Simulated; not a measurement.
# Th2Br8, PBE: a self-consistent calculation at fixed positions

Program: an electronic-structure code (development build), plane waves with its own PAW datasets. The cell is disordered. It was generated, and needn't be a real material.

## Input

Lengths are in Å, energies in eV and positions fractional. Keys for the starting density, mixing and convergence are left out.

```yaml
crystal:
  lattice:
    - [7.453752, -0.367252, -1.361235]
    - [-0.065445, 6.5607, 0.693837]
    - [-0.789825, 0.825877, 7.394601]
  atoms:
    - { symbol: Th, position: [0.1552, 0.694181, 0.877356] }
    - { symbol: Th, position: [0.615579, 0.062406, 0.974276] }
    - { symbol: Br, position: [0.978382, 0.141731, 0.372919] }
    - { symbol: Br, position: [0.239181, 0.180371, 0.135318] }
    - { symbol: Br, position: [0.939011, 0.582091, 0.431679] }
    - { symbol: Br, position: [0.292859, 0.36299, 0.595981] }
    - { symbol: Br, position: [0.334085, 0.763193, 0.350167] }
    - { symbol: Br, position: [0.758541, 0.554992, 0.049227] }
    - { symbol: Br, position: [0.973634, 0.208669, 0.749892] }
    - { symbol: Br, position: [0.679041, 0.657475, 0.636963] }
kpoints:
  mp_grid: { grid: [3, 3, 3], shift: [0.0, 0.5, 0.0] }
magnetization:
  spin_polarized: false
scf:
  occupations: { method: fermi_dirac }
  lower_state_search: "off"
hamiltonian:
  pseudopotentials: { kind: paw }
  xc: pbe
basis:
  ecutwfc: 420
```

## Result

- Free energy: -48733.8258 eV per cell, -4873.3826 eV per atom (its zero depends on the PAW datasets)
- Energy extrapolated to zero smearing: -48733.6366 eV per cell
- Valence electrons: 80
- k-points at the start of the run: 14
- Spin: not polarised

Electrons near each atom are the smooth valence density's integral over a sphere (radii in Å: Th 1.40, Br 1.40). The spheres may overlap, only waves up to 11 Å⁻¹ are summed, and the values aren't ionic charges.

| Atom | Electrons |
|---|---|
| Th 1 | 8.27 |
| Th 2 | 8.28 |
| Br 3 | 6.00 |
| Br 4 | 5.97 |
| Br 5 | 6.00 |
| Br 6 | 5.99 |
| Br 7 | 5.97 |
| Br 8 | 6.00 |
| Br 9 | 6.00 |
| Br 10 | 5.95 |

Long-wave Fourier components of the smooth valence density, as its integral over the cell times exp(-iG·r), in electrons:

| h k l | d, Å | Re | Im |
|---|---|---|---|
| 1 0 0 | 7.267 | 9.29 | -3.08 |
| 0 0 1 | 7.021 | 3.12 | 3.78 |
| 0 1 0 | 6.443 | -4.25 | 0.48 |
| 1 0 -1 | 5.939 | -3.61 | 2.72 |
| 0 1 1 | 5.311 | 7.06 | -5.94 |
| 1 -1 0 | 4.861 | -2.57 | 2.93 |
| 1 -1 -1 | 4.832 | -6.06 | -6.66 |
| 1 1 0 | 4.782 | -5.73 | -5.24 |
| 1 0 1 | 4.468 | -7.91 | 3.38 |
| 0 1 -1 | 4.332 | 7.81 | 2.61 |
| 1 1 -1 | 4.014 | 4.84 | 5.14 |
| 1 1 1 | 3.894 | -6.98 | 5.85 |
| 2 0 -1 | 3.669 | -15.1 | -13.7 |
| 2 0 0 | 3.634 | -6.34 | -2.34 |

This state isn't known to be the ground state.
